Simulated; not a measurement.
# Sn2O4, LDA: a self-consistent calculation at fixed positions

Program: an electronic-structure code (development build), plane waves with its own PAW datasets. The cell matches entry 9007533 of the Crystallography Open Database, at 1.029 times its volume per atom.

## Input

Lengths are in Å, energies in eV and positions fractional. Keys for the starting density, mixing and convergence are left out.

```yaml
crystal:
  lattice:
    - [4.78308119, 0.0, 0.0]
    - [0.0, 4.78308119, 0.0]
    - [0.0, 0.0, 3.21681896]
  atoms:
    - { symbol: Sn, position: [0.0, 0.0, 0.0] }
    - { symbol: Sn, position: [0.5, 0.5, 0.5] }
    - { symbol: O, position: [0.3065, 0.3065, 0.0] }
    - { symbol: O, position: [0.1935, 0.8065, 0.5] }
    - { symbol: O, position: [0.6935, 0.6935, 0.0] }
    - { symbol: O, position: [0.8065, 0.1935, 0.5] }
kpoints:
  mp_grid: { grid: [4, 4, 6], shift: [0.5, 0.5, 0.5] }
magnetization:
  spin_polarized: false
scf:
  occupations: { method: fermi_dirac }
  lower_state_search: "off"
hamiltonian:
  pseudopotentials: { kind: paw }
  xc: lda
basis:
  ecutwfc: 420
```

## Result

- Free energy: -13980.3135 eV per cell, -2330.0522 eV per atom (its zero depends on the PAW datasets)
- Energy extrapolated to zero smearing: -13980.3135 eV per cell
- Valence electrons: 52
- k-points at the start of the run: 9
- Spin: not polarised

Electrons near each atom are the smooth valence density's integral over a sphere (radii in Å: Sn 1.40, O 0.95). The spheres may overlap, only waves up to 11 Å⁻¹ are summed, and the values aren't ionic charges.

| Atom | Electrons |
|---|---|
| Sn 1 | 12.69 |
| Sn 2 | 12.69 |
| O 3 | 5.72 |
| O 4 | 5.72 |
| O 5 | 5.72 |
| O 6 | 5.72 |

Long-wave Fourier components of the smooth valence density, as its integral over the cell times exp(-iG·r), in electrons:

| h k l | d, Å | Re | Im |
|---|---|---|---|
| 1 1 0 | 3.382 | 19.8 | 0.00 |
| 1 -1 0 | 3.382 | 19.8 | 0.00 |
| 0 1 1 | 2.669 | 8.80 | 0.00 |
| 0 1 -1 | 2.669 | 8.80 | 0.00 |
| 1 0 1 | 2.669 | 8.80 | 0.00 |
| 1 0 -1 | 2.669 | 8.80 | 0.00 |
| 0 2 0 | 2.392 | 1.92 | 0.00 |
| 2 0 0 | 2.392 | 1.92 | 0.00 |
| 1 1 1 | 2.331 | -12.9 | 0.00 |
| 1 1 -1 | 2.331 | -12.9 | 0.00 |
| 1 -1 1 | 2.331 | 12.9 | 0.00 |
| 1 -1 -1 | 2.331 | 12.9 | 0.00 |
| 1 2 0 | 2.139 | 8.07 | 0.00 |
| 1 -2 0 | 2.139 | -8.07 | 0.00 |

This state isn't known to be the ground state.
